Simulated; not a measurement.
# Ti2I2Si2, PBE with spin-orbit coupling: a self-consistent calculation at fixed positions

Program: an electronic-structure code (development build), plane waves with its own PAW datasets. The cell is a known structure type with other elements put in, then strained and with its atoms displaced. It was generated, and needn't be a real material.

## Input

Lengths are in Å, energies in eV and positions fractional. Keys for the starting density, mixing and convergence are left out.

```yaml
crystal:
  lattice:
    - [4.277654, 0.009319, 0.034352]
    - [0.009319, 4.237281, 0.098741]
    - [0.064867, 0.186451, 8.014544]
  atoms:
    - { symbol: Ti, position: [0.772241, 0.207317, 0.966542] }
    - { symbol: Ti, position: [0.250645, 0.717703, 0.017327] }
    - { symbol: I, position: [0.254332, 0.272806, 0.645482] }
    - { symbol: I, position: [0.768198, 0.778958, 0.37514] }
    - { symbol: Si, position: [0.270147, 0.306219, 0.238194] }
    - { symbol: Si, position: [0.750001, 0.731093, 0.761033] }
kpoints:
  mp_grid: { grid: [4, 4, 3], shift: [0.0, 0.0, 0.0] }
magnetization:
  noncollinear: true
  spin_orbit: true
scf:
  occupations: { method: fermi_dirac }
hamiltonian:
  pseudopotentials: { kind: paw_fr }
  xc: pbe
basis:
  ecutwfc: 420
```

## Result

- Free energy: -21299.8979 eV per cell, -3549.9830 eV per atom (its zero depends on the PAW datasets)
- Energy extrapolated to zero smearing: -21299.7694 eV per cell
- Valence electrons: 66
- k-points at the start of the run: 26
- Spin: spinor wavefunctions, with every site's spin moment under 0.01 μB

Electrons near each atom are the smooth valence density's integral over a sphere (radii in Å: Ti 1.40, I 1.40, Si 1.40). The spheres may overlap, only waves up to 11 Å⁻¹ are summed, and the values aren't ionic charges.

| Atom | Electrons |
|---|---|
| Ti 1 | 10.67 |
| Ti 2 | 10.71 |
| I 3 | 14.98 |
| I 4 | 14.97 |
| Si 5 | 3.03 |
| Si 6 | 3.08 |

Long-wave Fourier components of the smooth valence density, as its integral over the cell times exp(-iG·r), in electrons:

| h k l | d, Å | Re | Im |
|---|---|---|---|
| 0 0 1 | 8.007 | 1.65 | 2.42 |
| 1 0 0 | 4.277 | 2.08 | -0.12 |
| 0 1 0 | 4.234 | 0.03 | 0.20 |
| 0 0 2 | 4.004 | 9.76 | 2.11 |
| 0 1 1 | 3.817 | 16.8 | -2.58 |
| 1 0 1 | 3.798 | 12.0 | -2.08 |
| 1 0 -1 | 3.748 | -11.2 | -0.58 |
| 0 1 -1 | 3.673 | -16.8 | 0.88 |
| 1 1 0 | 3.015 | -7.37 | 7.43 |
| 1 -1 0 | 3.003 | 8.48 | 6.35 |
| 0 1 2 | 2.979 | -14.3 | 7.50 |
| 1 0 2 | 2.946 | -23.3 | 3.83 |
| 1 0 -2 | 2.900 | 25.1 | 0.16 |
| 1 1 1 | 2.864 | 26.9 | -1.14 |

This state isn't known to be the ground state.
